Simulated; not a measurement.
# TaBe2, a composed functional: a self-consistent calculation at fixed positions

Program: an electronic-structure code (development build), plane waves with its own PAW datasets. The cell is a known structure type with other elements put in, at an estimated volume. It was generated, and needn't be a real material.

## Input

Lengths are in Å, energies in eV and positions fractional. Keys for the starting density, mixing and convergence are left out.

```yaml
crystal:
  lattice:
    - [1.617838, 2.802177, 0.0]
    - [-1.617838, 2.802177, 0.0]
    - [0.0, 0.0, 3.369407]
  atoms:
    - { symbol: Ta, position: [0.0, 0.0, 0.0] }
    - { symbol: Be, position: [0.3333, 0.3334, 0.5] }
    - { symbol: Be, position: [0.6666, 0.6667, 0.5] }
kpoints:
  mp_grid: { grid: [4, 4, 3], shift: [0, 0, 0] }
magnetization:
  spin_polarized: false
scf:
  occupations: { method: fermi_dirac }
hamiltonian:
  pseudopotentials: { kind: paw }
  xc: { exchange: pbesol, correlation: pbesol, exx: { coeff: 0.247 } }
basis:
  ecutwfc: 420
```

## Result

The hybrid ran on the mesh above. Its free energy and density were then corrected to a 6×6×5 mesh, by adding the change that a PBEsol run showed between the two meshes.

- Free energy: -10021.9329 eV per cell, -3340.6443 eV per atom (its zero depends on the PAW datasets)
- Valence electrons: 17
- k-points at the start of the run: 14
- Spin: not polarised

Electrons near each atom are the smooth valence density's integral over a sphere (radii in Å: Ta 1.40, Be 1.31). The spheres may overlap, only waves up to 11 Å⁻¹ are summed, and the values aren't ionic charges.

| Atom | Electrons |
|---|---|
| Ta 1 | 11.33 |
| Be 2 | 2.97 |
| Be 3 | 2.97 |

Long-wave Fourier components of the smooth valence density, as the integral over the cell of the density times exp(-iG·r), in electrons:

| h k l | d, Å | Re | Im |
|---|---|---|---|
| 0 0 1 | 3.369 | 5.69 | 0.00 |
| 0 1 0 | 2.802 | 5.40 | 0.00 |
| 1 0 0 | 2.802 | 5.40 | 0.00 |
| 1 1 0 | 2.802 | 5.40 | 0.00 |
| 0 1 1 | 2.155 | 4.09 | 0.00 |
| 0 1 -1 | 2.155 | 4.09 | 0.00 |
| 1 0 1 | 2.155 | 4.09 | 0.00 |
| 1 0 -1 | 2.155 | 4.09 | 0.00 |
| 1 1 1 | 2.155 | 4.08 | 0.00 |
| 1 1 -1 | 2.155 | 4.08 | 0.00 |
| 0 0 2 | 1.685 | 2.17 | 0.00 |
| 1 -1 0 | 1.618 | 1.92 | 0.00 |
| 1 2 0 | 1.618 | 1.94 | 0.00 |
| 2 1 0 | 1.618 | 1.94 | 0.00 |

This state isn't known to be the ground state.
